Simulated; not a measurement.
# Pb4Br4F4, PBE: a self-consistent calculation at fixed positions

Program: an electronic-structure code (development build), plane waves with its own PAW datasets. The cell is a slab in vacuum. It was generated, and needn't be a real material.

## Input

Lengths are in Å, energies in eV and positions fractional. Keys for the starting density, mixing and convergence are left out.

```yaml
crystal:
  lattice:
    - [7.611979, 0.0, 0.0]
    - [-0.0759, -4.117504, 0.0]
    - [0.0, 0.0, 20.50287838]
  atoms:
    - { symbol: Pb, position: [0.195905, 0.002509, 0.35093123] }
    - { symbol: Pb, position: [0.201058, 0.956949, 0.55068043] }
    - { symbol: Pb, position: [0.80852, 0.47427, 0.44775815] }
    - { symbol: Pb, position: [0.823458, 0.446448, 0.65081805] }
    - { symbol: Br, position: [0.645486, 0.984656, 0.35155914] }
    - { symbol: Br, position: [0.656694, 0.943065, 0.55250069] }
    - { symbol: Br, position: [0.349396, 0.483316, 0.455283] }
    - { symbol: Br, position: [0.358898, 0.446721, 0.64810353] }
    - { symbol: F, position: [0.005893, 0.511868, 0.34918195] }
    - { symbol: F, position: [0.003641, 0.475761, 0.55101777] }
    - { symbol: F, position: [0.00422, 0.991428, 0.45022385] }
    - { symbol: F, position: [0.008932, 0.926508, 0.65053249] }
kpoints:
  mp_grid: { grid: [3, 5, 1], shift: [0.0, 0.5, 0.0] }
magnetization:
  spin_polarized: false
scf:
  occupations: { method: fermi_dirac }
hamiltonian:
  pseudopotentials: { kind: paw }
  xc: pbe
basis:
  ecutwfc: 420
efield:
  axis: 3
  dipole_correction: true
```

## Result

- Free energy: -61998.9925 eV per cell, -5166.5827 eV per atom (its zero depends on the PAW datasets)
- Energy extrapolated to zero smearing: -61998.9925 eV per cell
- Valence electrons: 112
- k-points at the start of the run: 8
- Spin: not polarised

Electrons near each atom are the smooth valence density's integral over a sphere (radii in Å: Pb 1.40, Br 1.40, F 0.96). The spheres may overlap, only waves up to 11 Å⁻¹ are summed, and the values aren't ionic charges.

| Atom | Electrons |
|---|---|
| Pb 1 | 11.70 |
| Pb 2 | 11.79 |
| Pb 3 | 11.76 |
| Pb 4 | 11.71 |
| Br 5 | 6.04 |
| Br 6 | 6.06 |
| Br 7 | 6.08 |
| Br 8 | 6.04 |
| F 9 | 6.64 |
| F 10 | 6.68 |
| F 11 | 6.67 |
| F 12 | 6.65 |

Long-wave Fourier components of the smooth valence density, as the integral over the cell of the density times exp(-iG·r), in electrons:

| h k l | d, Å | Re | Im |
|---|---|---|---|
| 0 0 1 | 20.503 | -85.0 | 0.33 |
| 0 0 2 | 10.251 | 26.4 | -0.36 |
| 1 0 0 | 7.611 | 30.0 | -1.56 |
| 1 0 1 | 7.135 | -28.3 | 1.96 |
| 1 0 -1 | 7.135 | -17.2 | 0.60 |
| 0 0 3 | 6.834 | 18.3 | 0.14 |
| 1 0 2 | 6.111 | 10.2 | -1.18 |
| 1 0 -2 | 6.111 | 3.10 | -0.10 |
| 0 0 4 | 5.126 | -23.3 | 0.01 |
| 1 0 3 | 5.085 | 12.6 | -0.26 |
| 1 0 -3 | 5.085 | -0.22 | 0.49 |
| 1 0 4 | 4.251 | -24.6 | 1.12 |
| 1 0 -4 | 4.251 | 9.50 | -1.35 |
| 0 1 0 | 4.117 | -0.28 | 0.39 |

This state isn't known to be the ground state.
